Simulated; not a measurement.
# Cd8Ca4, a composed functional: a self-consistent calculation at fixed positions

Program: an electronic-structure code (development build), plane waves with its own PAW datasets. The cell is a known structure type with other elements put in, at an estimated volume. It was generated, and needn't be a real material.

## Input

Lengths are in Å, energies in eV and positions fractional. Keys for the starting density, mixing and convergence are left out.

```yaml
crystal:
  lattice:
    - [3.008365, 5.210638, 0.0]
    - [-3.008365, 5.210638, 0.0]
    - [0.0, 0.0, 9.754612]
  atoms:
    - { symbol: Cd, position: [0.0, 0.0, 0.0] }
    - { symbol: Cd, position: [0.0, 0.0, 0.5] }
    - { symbol: Cd, position: [0.833, 0.833, 0.25] }
    - { symbol: Cd, position: [0.167, 0.666, 0.75] }
    - { symbol: Cd, position: [0.334, 0.833, 0.25] }
    - { symbol: Cd, position: [0.167, 0.167, 0.75] }
    - { symbol: Cd, position: [0.833, 0.334, 0.25] }
    - { symbol: Cd, position: [0.666, 0.167, 0.75] }
    - { symbol: Ca, position: [0.3333, 0.3334, 0.063] }
    - { symbol: Ca, position: [0.6666, 0.6667, 0.563] }
    - { symbol: Ca, position: [0.3333, 0.3334, 0.437] }
    - { symbol: Ca, position: [0.6667, 0.6667, 0.937] }
kpoints:
  mp_grid: { grid: [4, 4, 2], shift: [0.0, 0.0, 0.5] }
magnetization:
  spin_polarized: false
scf:
  occupations: { method: methfessel_paxton, width: 0.1336 }
  lower_state_search: "off"
hamiltonian:
  pseudopotentials: { kind: paw }
  xc: { exchange: r2scan, correlation: pbesol }
basis:
  ecutwfc: 500
```

## Result

- Free energy: -73519.6819 eV per cell, -6126.6402 eV per atom (its zero depends on the PAW datasets)
- Energy extrapolated to zero smearing: -73519.6794 eV per cell
- Valence electrons: 200
- k-points at the start of the run: 10
- Spin: not polarised

Electrons near each atom are the smooth valence density's integral over a sphere (radii in Å: Cd 1.40, Ca 1.40). The spheres may overlap, only waves up to 11 Å⁻¹ are summed, and the values aren't ionic charges.

| Atom | Electrons |
|---|---|
| Cd 1 | 18.78 |
| Cd 2 | 18.78 |
| Cd 3 | 18.77 |
| Cd 4 | 18.77 |
| Cd 5 | 18.77 |
| Cd 6 | 18.77 |
| Cd 7 | 18.77 |
| Cd 8 | 18.77 |
| Ca 9 | 8.35 |
| Ca 10 | 8.35 |
| Ca 11 | 8.35 |
| Ca 12 | 8.35 |

Long-wave Fourier components of the smooth valence density, as its integral over the cell times exp(-iG·r), in electrons:

| h k l | d, Å | Re | Im |
|---|---|---|---|
| 0 1 0 | 5.211 | 36.1 | 0.00 |
| 1 0 0 | 5.211 | 36.1 | 0.00 |
| 1 1 0 | 5.211 | 36.1 | 0.00 |
| 0 0 2 | 4.877 | -46.6 | 0.00 |
| 0 1 1 | 4.596 | 19.2 | 0.00 |
| 0 1 -1 | 4.596 | -19.2 | 0.00 |
| 1 0 1 | 4.596 | 19.2 | 0.00 |
| 1 0 -1 | 4.596 | -19.2 | 0.00 |
| 1 1 1 | 4.596 | -19.2 | 0.00 |
| 1 1 -1 | 4.596 | 19.2 | 0.00 |
| 0 1 2 | 3.561 | 6.43 | 0.00 |
| 0 1 -2 | 3.561 | 6.43 | 0.00 |
| 1 0 2 | 3.561 | 6.43 | 0.00 |
| 1 0 -2 | 3.561 | 6.43 | 0.00 |

This state isn't known to be the ground state.
